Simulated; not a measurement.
# Zn8, PBE: a self-consistent calculation at fixed positions

Program: an electronic-structure code (development build), plane waves with its own PAW datasets. The cell is strained, with displaced atoms. It was generated, and needn't be a real material.

## Input

Lengths are in Å, energies in eV and positions fractional. Keys for the starting density, mixing and convergence are left out.

```yaml
crystal:
  lattice:
    - [2.789076, 4.74914, 0.02675]
    - [-2.649514, 4.668563, -0.131618]
    - [0.14699, -0.056196, 4.954727]
  atoms:
    - { symbol: Zn, position: [0.189093, 0.168192, 0.253297] }
    - { symbol: Zn, position: [0.163323, 0.694672, 0.251914] }
    - { symbol: Zn, position: [0.676429, 0.144306, 0.237474] }
    - { symbol: Zn, position: [0.651384, 0.69011, 0.260539] }
    - { symbol: Zn, position: [0.355737, 0.326564, 0.770259] }
    - { symbol: Zn, position: [0.324403, 0.821592, 0.770028] }
    - { symbol: Zn, position: [0.838351, 0.331184, 0.774116] }
    - { symbol: Zn, position: [0.830829, 0.822454, 0.707264] }
kpoints:
  mp_grid: { grid: [4, 4, 4], shift: [0.5, 0.0, 0.5] }
magnetization:
  spin_polarized: false
scf:
  occupations: { method: fermi_dirac }
  lower_state_search: "off"
hamiltonian:
  pseudopotentials: { kind: paw }
  xc: pbe
basis:
  ecutwfc: 420
```

## Result

- Free energy: -26551.8880 eV per cell, -3318.9860 eV per atom (its zero depends on the PAW datasets)
- Energy extrapolated to zero smearing: -26551.8512 eV per cell
- Valence electrons: 96
- k-points at the start of the run: 32
- Spin: not polarised

Electrons near each atom are the smooth valence density's integral over a sphere (radii in Å: Zn 1.40). The spheres may overlap, only waves up to 11 Å⁻¹ are summed, and the values aren't ionic charges.

| Atom | Electrons |
|---|---|
| Zn 1 | 11.25 |
| Zn 2 | 11.26 |
| Zn 3 | 11.25 |
| Zn 4 | 11.26 |
| Zn 5 | 11.21 |
| Zn 6 | 11.23 |
| Zn 7 | 11.22 |
| Zn 8 | 11.27 |

Long-wave Fourier components of the smooth valence density, as its integral over the cell times exp(-iG·r), in electrons:

| h k l | d, Å | Re | Im |
|---|---|---|---|
| 0 0 1 | 4.947 | 1.22 | -0.59 |
| 1 0 0 | 4.767 | -1.93 | -0.31 |
| 1 1 0 | 4.706 | -0.02 | 1.26 |
| 0 1 0 | 4.642 | 3.28 | 2.55 |
| 1 0 1 | 3.503 | -2.64 | -1.88 |
| 0 1 -1 | 3.496 | -2.95 | 0.01 |
| 1 1 -1 | 3.451 | 2.77 | -3.94 |
| 1 1 1 | 3.370 | 3.06 | 0.30 |
| 1 0 -1 | 3.366 | -0.90 | -2.99 |
| 0 1 1 | 3.284 | 0.60 | -8.62 |
| 2 1 0 | 2.753 | 0.20 | -3.14 |
| 1 -1 0 | 2.715 | -0.12 | -0.46 |
| 1 2 0 | 2.681 | 0.09 | 3.97 |
| 0 0 2 | 2.474 | -57.8 | 2.46 |

This state isn't known to be the ground state.
